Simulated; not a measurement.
# TiS2, PBE +U with spin-orbit coupling: a self-consistent calculation at fixed positions

Program: an electronic-structure code (development build), plane waves with its own PAW datasets. The cell is a known structure type with other elements put in, then strained and with its atoms displaced. It was generated, and needn't be a real material.

## Input

Lengths are in Å, energies in eV and positions fractional. Keys for the starting density, mixing and convergence are left out.

```yaml
crystal:
  lattice:
    - [3.434498, 0.001555, 7.8e-05]
    - [-1.715903, 2.975955, 0.000471]
    - [0.000133, 0.001, 5.834297]
  atoms:
    - { symbol: Ti, position: [0.024198, 0.01087, 0.002474], spin: 1, spin_axis: [2.0e-05, 0.00017, 1.0] }
    - { symbol: S, position: [0.314267, 0.626929, 0.250725] }
    - { symbol: S, position: [0.650264, 0.322748, 0.748026] }
kpoints:
  mp_grid: { grid: [6, 6, 3], shift: [0.5, 0.5, 0.5] }
magnetization:
  noncollinear: true
  spin_orbit: true
scf:
  occupations: { method: cold, width: 0.0146 }
hamiltonian:
  pseudopotentials: { kind: paw_fr }
  xc: pbe
  hubbard:
    sites: [{ species: Ti, l: d, u_eff: 6.48 }]
    projectors: all-electron-ortho-atomic
basis:
  ecutwfc: 420
```

## Result

- Free energy: -4302.1191 eV per cell, -1434.0397 eV per atom (its zero depends on the PAW datasets)
- Energy extrapolated to zero smearing: -4302.1191 eV per cell
- Valence electrons: 24
- k-points at the start of the run: 108
- Spin: spinor wavefunctions, with every site's spin moment under 0.01 μB

Electrons near each atom are the smooth valence density's integral over a sphere (radii in Å: Ti 1.40, S 1.32). The spheres may overlap, only waves up to 11 Å⁻¹ are summed, and the values aren't ionic charges.

| Atom | Electrons |
|---|---|
| Ti 1 | 10.89 |
| S 2 | 5.41 |
| S 3 | 5.38 |

Eigenvalues of the Hubbard occupation matrices (spin and orbital together):

- Ti 1 3d: 0.09 0.09 0.10 0.10 0.11 0.11 0.43 0.43 0.45 0.45

Long-wave Fourier components of the smooth valence density, as its integral over the cell times exp(-iG·r), in electrons:

| h k l | d, Å | Re | Im |
|---|---|---|---|
| 0 0 1 | 5.834 | 9.98 | -0.15 |
| 0 1 0 | 2.977 | 4.08 | -0.96 |
| 1 0 0 | 2.976 | 4.44 | -1.37 |
| 1 -1 0 | 2.974 | 4.84 | -0.48 |
| 0 0 2 | 2.917 | 1.96 | -0.26 |
| 0 1 1 | 2.652 | 9.73 | 0.02 |
| 1 0 1 | 2.651 | 2.71 | -1.52 |
| 0 1 -1 | 2.651 | 3.01 | -0.90 |
| 1 0 -1 | 2.651 | 9.95 | -0.49 |
| 1 -1 -1 | 2.650 | 2.62 | -0.25 |
| 1 -1 1 | 2.649 | 10.2 | -0.80 |
| 0 1 2 | 2.084 | 6.21 | -0.28 |
| 1 0 2 | 2.083 | 5.77 | -0.82 |
| 0 1 -2 | 2.083 | 6.03 | -0.05 |

This state isn't known to be the ground state.
